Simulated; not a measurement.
# YbB6, PBE: a self-consistent calculation at fixed positions

Program: an electronic-structure code (development build), plane waves with its own PAW datasets. The cell matches entry 2311005 of the Crystallography Open Database, at 1.027 times its volume per atom.

## Input

Lengths are in Å, energies in eV and positions fractional. Keys for the starting density, mixing and convergence are left out.

```yaml
crystal:
  lattice:
    - [4.18140167, 0.0, 0.0]
    - [0.0, 4.18140167, 0.0]
    - [0.0, 0.0, 4.18140167]
  atoms:
    - { symbol: Yb, position: [0.0, 0.0, 0.0] }
    - { symbol: B, position: [0.207, 0.5, 0.5] }
    - { symbol: B, position: [0.5, 0.207, 0.5] }
    - { symbol: B, position: [0.793, 0.5, 0.5] }
    - { symbol: B, position: [0.5, 0.793, 0.5] }
    - { symbol: B, position: [0.5, 0.5, 0.207] }
    - { symbol: B, position: [0.5, 0.5, 0.793] }
kpoints:
  mp_grid: { grid: [4, 4, 4], shift: [0.0, 0.0, 0.0] }
magnetization:
  spin_polarized: true
scf:
  occupations: { method: fermi_dirac }
hamiltonian:
  pseudopotentials: { kind: paw }
  xc: pbe
basis:
  ecutwfc: 420
```

## Result

- Free energy: -14733.2291 eV per cell, -2104.7470 eV per atom (its zero depends on the PAW datasets)
- Energy extrapolated to zero smearing: -14733.1959 eV per cell
- Valence electrons: 42
- k-points at the start of the run: 10
- Spin: collinear, with every site's spin moment under 0.01 μB

Electrons near each atom are the smooth valence density's integral over a sphere (radii in Å: Yb 1.40, B 1.15). The spheres may overlap, only waves up to 11 Å⁻¹ are summed, and the values aren't ionic charges.

| Atom | Electrons |
|---|---|
| Yb 1 | 21.91 |
| B 2 | 3.58 |
| B 3 | 3.58 |
| B 4 | 3.58 |
| B 5 | 3.58 |
| B 6 | 3.58 |
| B 7 | 3.58 |

Long-wave Fourier components of the smooth valence density, as its integral over the cell times exp(-iG·r), in electrons:

| h k l | d, Å | Re | Im |
|---|---|---|---|
| 0 0 1 | 4.181 | 12.0 | 0.00 |
| 0 1 0 | 4.181 | 12.0 | 0.00 |
| 1 0 0 | 4.181 | 12.0 | 0.00 |
| 0 1 1 | 2.957 | 17.6 | 0.00 |
| 0 1 -1 | 2.957 | 17.6 | 0.00 |
| 1 0 1 | 2.957 | 17.6 | 0.00 |
| 1 0 -1 | 2.957 | 17.6 | 0.00 |
| 1 1 0 | 2.957 | 17.6 | 0.00 |
| 1 -1 0 | 2.957 | 17.6 | 0.00 |
| 1 1 1 | 2.414 | 15.8 | 0.00 |
| 1 1 -1 | 2.414 | 15.8 | 0.00 |
| 1 -1 1 | 2.414 | 15.8 | 0.00 |
| 1 -1 -1 | 2.414 | 15.8 | 0.00 |
| 0 0 2 | 2.091 | 13.9 | 0.00 |

This state isn't known to be the ground state.
